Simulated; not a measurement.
# Sb2Te4Sn, a composed functional: a self-consistent calculation at fixed positions

Program: an electronic-structure code (development build), plane waves with its own PAW datasets. The cell matches entry 1541874 of the Crystallography Open Database, at 1.009 times its volume per atom.

## Input

Lengths are in Å, energies in eV and positions fractional. Keys for the starting density, mixing and convergence are left out.

```yaml
crystal:
  lattice:
    - [4.322278, 0.0, 0.0]
    - [-2.161139, 3.743203, 0.0]
    - [-2.161139, 1.247734, 13.939598]
  atoms:
    - { symbol: Sb, position: [0.432, 0.568, 0.296] }
    - { symbol: Sb, position: [0.568, 0.432, 0.704] }
    - { symbol: Te, position: [0.146, 0.854, 0.438] }
    - { symbol: Te, position: [0.854, 0.146, 0.562] }
    - { symbol: Sn, position: [0.0, 0.0, 0.0] }
    - { symbol: Te, position: [0.284, 0.716, 0.852] }
    - { symbol: Te, position: [0.716, 0.284, 0.148] }
kpoints:
  mp_grid: { grid: [3, 3, 1], shift: [0, 0, 0] }
magnetization:
  spin_polarized: false
scf:
  occupations: { method: fermi_dirac, width: 0.0777 }
hamiltonian:
  pseudopotentials: { kind: paw }
  xc:
    exchange: hjs_pbesol
    correlation: pbesol
    exx: { coeff: 0.339, omega: 0.293 }
basis:
  ecutwfc: 420
```

## Result

The hybrid ran on the mesh above. Its free energy and density were then corrected to a 5×5×2 mesh, by adding the change that a PBEsol run showed between the two meshes.

- Free energy: -46610.0725 eV per cell, -6658.5818 eV per atom (its zero depends on the PAW datasets)
- Valence electrons: 108
- k-points at the start of the run: 4
- Spin: not polarised

Electrons near each atom are the smooth valence density's integral over a sphere (radii in Å: Sb 1.40, Te 1.40, Sn 1.40). The spheres may overlap, only waves up to 11 Å⁻¹ are summed, and the values aren't ionic charges.

| Atom | Electrons |
|---|---|
| Sb 1 | 12.80 |
| Sb 2 | 12.80 |
| Te 3 | 14.02 |
| Te 4 | 14.02 |
| Sn 5 | 11.97 |
| Te 6 | 14.03 |
| Te 7 | 14.03 |

Long-wave Fourier components of the smooth valence density, as its integral over the cell times exp(-iG·r), in electrons:

| h k l | d, Å | Re | Im |
|---|---|---|---|
| 0 0 1 | 13.940 | -4.88 | 0.00 |
| 0 0 2 | 6.970 | 2.20 | 0.00 |
| 0 0 3 | 4.646 | -4.82 | 0.00 |
| 1 0 0 | 3.728 | -0.51 | 0.00 |
| 1 -1 -1 | 3.728 | -0.51 | 0.00 |
| 0 1 0 | 3.728 | -0.51 | 0.00 |
| 1 0 -1 | 3.685 | -2.82 | 0.00 |
| 1 -1 0 | 3.685 | -2.83 | 0.00 |
| 0 1 1 | 3.685 | -2.82 | 0.00 |
| 1 0 1 | 3.524 | 2.04 | 0.00 |
| 1 -1 -2 | 3.524 | 2.04 | 0.00 |
| 0 1 -1 | 3.524 | 2.04 | 0.00 |
| 0 0 4 | 3.485 | -0.64 | 0.00 |
| 1 0 -2 | 3.417 | -1.55 | 0.00 |

This state isn't known to be the ground state.
